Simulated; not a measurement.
# Cu2La2Se2O2, r2SCAN: a self-consistent calculation at fixed positions

Program: an electronic-structure code (development build), plane waves with its own PAW datasets. The cell is strained, with displaced atoms. It was generated, and needn't be a real material.

## Input

Lengths are in Å, energies in eV and positions fractional. Keys for the starting density, mixing and convergence are left out.

```yaml
crystal:
  lattice:
    - [3.915448, 0.032413, 0.058027]
    - [0.032413, 4.059426, 0.021599]
    - [0.125518, 0.046721, 9.18479]
  atoms:
    - { symbol: Cu, position: [0.269456, 0.694288, 0.504672] }
    - { symbol: Cu, position: [0.776195, 0.229392, 0.496741] }
    - { symbol: La, position: [0.27593, 0.175732, 0.135958] }
    - { symbol: La, position: [0.728922, 0.774117, 0.855645] }
    - { symbol: Se, position: [0.29643, 0.279788, 0.649665] }
    - { symbol: Se, position: [0.750023, 0.719584, 0.312937] }
    - { symbol: O, position: [0.209411, 0.783282, 0.971753] }
    - { symbol: O, position: [0.748352, 0.316162, 0.9991] }
kpoints:
  mp_grid: { grid: [5, 5, 2], shift: [0.5, 0.0, 0.0] }
magnetization:
  spin_polarized: true
scf:
  occupations: { method: fermi_dirac }
hamiltonian:
  pseudopotentials: { kind: paw }
  xc: r2scan
basis:
  ecutwfc: 500
```

## Result

- Free energy: -37896.3939 eV per cell, -4737.0492 eV per atom (its zero depends on the PAW datasets)
- Energy extrapolated to zero smearing: -37896.3939 eV per cell
- Valence electrons: 104
- k-points at the start of the run: 26
- Spin: collinear, with every site's spin moment under 0.01 μB

Electrons near each atom are the smooth valence density's integral over a sphere (radii in Å: Cu 1.40, La 1.40, Se 1.40, O 0.95). The spheres may overlap, only waves up to 11 Å⁻¹ are summed, and the values aren't ionic charges.

| Atom | Electrons |
|---|---|
| Cu 1 | 18.70 |
| Cu 2 | 18.56 |
| La 3 | 8.28 |
| La 4 | 8.38 |
| Se 5 | 15.40 |
| Se 6 | 15.18 |
| O 7 | 5.80 |
| O 8 | 5.74 |

Long-wave Fourier components of the smooth valence density, as its integral over the cell times exp(-iG·r), in electrons:

| h k l | d, Å | Re | Im |
|---|---|---|---|
| 0 0 1 | 9.182 | -27.7 | -0.19 |
| 0 0 2 | 4.591 | 28.0 | -1.71 |
| 0 1 0 | 4.059 | -5.73 | 0.06 |
| 1 0 0 | 3.914 | -3.41 | 0.68 |
| 0 1 1 | 3.726 | 18.2 | 2.75 |
| 0 1 -1 | 3.699 | -4.70 | 4.57 |
| 1 0 1 | 3.638 | 15.9 | -0.32 |
| 1 0 -1 | 3.564 | -12.6 | 4.92 |
| 0 0 3 | 3.061 | -7.23 | 10.0 |
| 0 1 2 | 3.056 | -28.3 | -5.70 |
| 0 1 -2 | 3.026 | 23.2 | -5.53 |
| 1 0 2 | 3.021 | -22.8 | -0.85 |
| 1 0 -2 | 2.938 | 27.7 | -8.14 |
| 1 1 0 | 2.840 | 9.76 | 3.04 |

This state isn't known to be the ground state.
